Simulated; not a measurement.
# OH2, BLYP: a self-consistent calculation at fixed positions

Program: an electronic-structure code (development build), plane waves with its own PAW datasets. The system is an isolated atom, molecule or cluster in a periodic box.

## Input

Lengths are in Å, energies in eV and positions fractional. Keys for the starting density, mixing and convergence are left out.

```yaml
crystal:
  lattice:
    - [10.69558, 0.0, 0.0]
    - [0.0, 11.229394, 0.0]
    - [0.0, 0.0, 11.247731]
  atoms:
    - { symbol: O, position: [0.519897002, 0.457280222, 0.484954665] }
    - { symbol: H, position: [0.480102998, 0.46071815, 0.543465257] }
    - { symbol: H, position: [0.484080038, 0.542719778, 0.456534743] }
kpoints:
  mp_grid: { grid: [1, 1, 1], shift: [0.0, 0.0, 0.0] }
magnetization:
  spin_polarized: false
scf:
  occupations: { method: fermi_dirac, width: 0.0559 }
  lower_state_search: "off"
hamiltonian:
  pseudopotentials: { kind: paw }
  xc: blyp
basis:
  ecutwfc: 420
```

## Result

- Free energy: -599.4382 eV per cell, -199.8127 eV per atom (its zero depends on the PAW datasets)
- Energy extrapolated to zero smearing: -599.4382 eV per cell
- Valence electrons: 8
- k-points at the start of the run: 1
- Spin: not polarised

Electrons near each atom are the smooth valence density's integral over a sphere (radii in Å: O 0.95, H 0.66). The spheres may overlap, only waves up to 11 Å⁻¹ are summed, and the values aren't ionic charges.

| Atom | Electrons |
|---|---|
| O 1 | 6.03 |
| H 2 | 1.69 |
| H 3 | 0.81 |

Long-wave Fourier components of the smooth valence density, as its integral over the cell times exp(-iG·r), in electrons:

| h k l | d, Å | Re | Im |
|---|---|---|---|
| 0 0 1 | 11.248 | -7.70 | -0.62 |
| 0 1 0 | 11.229 | -7.51 | -1.68 |
| 1 0 0 | 10.696 | -7.68 | 0.65 |
| 0 1 1 | 7.947 | 7.14 | 2.21 |
| 0 1 -1 | 7.947 | 7.32 | 1.05 |
| 1 0 1 | 7.751 | 7.46 | -0.04 |
| 1 0 -1 | 7.751 | 7.34 | -1.24 |
| 1 1 0 | 7.745 | 7.40 | 1.00 |
| 1 -1 0 | 7.745 | 7.02 | -2.23 |
| 1 1 1 | 6.379 | -7.10 | -1.55 |
| 1 1 -1 | 6.379 | -7.16 | -0.39 |
| 1 -1 1 | 6.379 | -6.91 | 1.63 |
| 1 -1 -1 | 6.379 | -6.63 | 2.70 |
| 0 0 2 | 5.624 | 6.89 | 1.13 |

This state isn't known to be the ground state.
